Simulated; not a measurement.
# Ba4Y2O12Re2, PBEsol: a self-consistent calculation at fixed positions

Program: an electronic-structure code (development build), plane waves with its own PAW datasets. The cell is disordered. It was generated, and needn't be a real material.

## Input

Lengths are in Å, energies in eV and positions fractional. Keys for the starting density, mixing and convergence are left out.

```yaml
crystal:
  lattice:
    - [7.280368, -0.872368, -0.85695]
    - [0.196017, 7.161595, -0.81177]
    - [-0.377542, 0.239974, 5.884206]
  atoms:
    - { symbol: Ba, position: [0.894764, 0.457008, 0.600607], spin: 0.0 }
    - { symbol: Ba, position: [0.308964, 0.352365, 0.449296], spin: 0.0 }
    - { symbol: Ba, position: [0.986599, 0.004331, 0.514422], spin: 0.0 }
    - { symbol: Ba, position: [0.409387, 0.901786, 0.815512], spin: 0.0 }
    - { symbol: "Y", position: [0.977647, 0.816086, 0.986808], spin: 0.0 }
    - { symbol: "Y", position: [0.350207, 0.768722, 0.293985], spin: 0.0 }
    - { symbol: O, position: [0.59745, 0.47154, 0.326527], spin: 0.0 }
    - { symbol: O, position: [0.596305, 0.228319, 0.282017], spin: 0.0 }
    - { symbol: O, position: [0.716405, 0.231695, 0.804811], spin: 0.0 }
    - { symbol: O, position: [0.734885, 0.017082, 0.082139], spin: 0.0 }
    - { symbol: O, position: [0.038454, 0.669925, 0.341016], spin: 0.0 }
    - { symbol: O, position: [0.392041, 0.116729, 0.157824], spin: 0.0 }
    - { symbol: O, position: [0.707795, 0.724611, 0.459876], spin: 0.0 }
    - { symbol: O, position: [0.293794, 0.556909, 0.951072], spin: 0.0 }
    - { symbol: O, position: [0.495622, 0.232903, 0.788643], spin: 0.0 }
    - { symbol: O, position: [0.187739, 0.648968, 0.580217], spin: 0.0 }
    - { symbol: O, position: [0.566602, 0.033783, 0.50586], spin: 0.0 }
    - { symbol: O, position: [0.192638, 0.044395, 0.222095], spin: 0.0 }
    - { symbol: Re, position: [0.971133, 0.215904, 0.080791], spin: 2.0 }
    - { symbol: Re, position: [0.649969, 0.648871, 0.084402], spin: 2.0 }
kpoints:
  mp_grid: { grid: [3, 3, 3], shift: [0.0, 0.5, 0.0] }
magnetization:
  spin_polarized: true
scf:
  occupations: { method: fermi_dirac }
hamiltonian:
  pseudopotentials: { kind: paw }
  xc: pbesol
basis:
  ecutwfc: 420
```

## Result

- Free energy: -59223.5017 eV per cell, -2961.1751 eV per atom (its zero depends on the PAW datasets)
- Energy extrapolated to zero smearing: -59223.3398 eV per cell
- Valence electrons: 164
- k-points at the start of the run: 14
- Spin: collinear
- Total spin moment of the cell: about 2.2 μB

Electrons near each atom are the smooth valence density's integral over a sphere (radii in Å: Ba 1.40, Y 1.40, O 0.95, Re 1.40). The spheres may overlap, only waves up to 11 Å⁻¹ are summed, and the values aren't ionic charges. The spin moments are the program's own, from other spheres that don't overlap.

| Atom | Electrons | Spin moment, μB |
|---|---|---|
| Ba 1 | 7.53 | 0.01 |
| Ba 2 | 7.58 | 0.02 |
| Ba 3 | 7.52 | 0.00 |
| Ba 4 | 7.63 | 0.02 |
| Y 5 | 9.13 | -0.03 |
| Y 6 | 9.02 | 0.00 |
| O 7 | 5.56 | 0.03 |
| O 8 | 5.36 | -0.08 |
| O 9 | 5.47 | 0.02 |
| O 10 | 5.46 | 0.07 |
| O 11 | 5.57 | 0.00 |
| O 12 | 5.53 | 0.03 |
| O 13 | 5.49 | -0.02 |
| O 14 | 5.43 | 0.01 |
| O 15 | 5.47 | -0.10 |
| O 16 | 5.60 | 0.00 |
| O 17 | 5.40 | -0.52 |
| O 18 | 5.67 | 0.03 |
| Re 19 | 13.44 | 0.74 |
| Re 20 | 13.43 | 0.68 |

Long-wave Fourier components of the smooth valence density, as its integral over the cell times exp(-iG·r), in electrons:

| h k l | d, Å | Re | Im |
|---|---|---|---|
| 1 0 0 | 7.226 | -6.24 | 5.26 |
| 0 1 0 | 7.160 | 6.85 | 3.41 |
| 0 0 1 | 5.777 | 6.08 | -24.8 |
| 1 -1 0 | 5.340 | -3.95 | -4.19 |
| 1 0 -1 | 5.001 | 3.48 | 5.63 |
| 1 1 0 | 4.865 | 7.58 | 0.22 |
| 0 1 -1 | 4.707 | 4.20 | 0.03 |
| 0 1 1 | 4.311 | 12.3 | -4.52 |
| 1 0 1 | 4.144 | 1.09 | 8.71 |
| 1 1 -1 | 4.126 | 19.3 | -8.47 |
| 1 -1 -1 | 4.074 | 11.0 | 24.7 |
| 1 -1 1 | 3.784 | 6.40 | -7.29 |
| 2 0 0 | 3.613 | 6.50 | -4.44 |
| 0 2 0 | 3.580 | -13.8 | -21.8 |

This state isn't known to be the ground state.
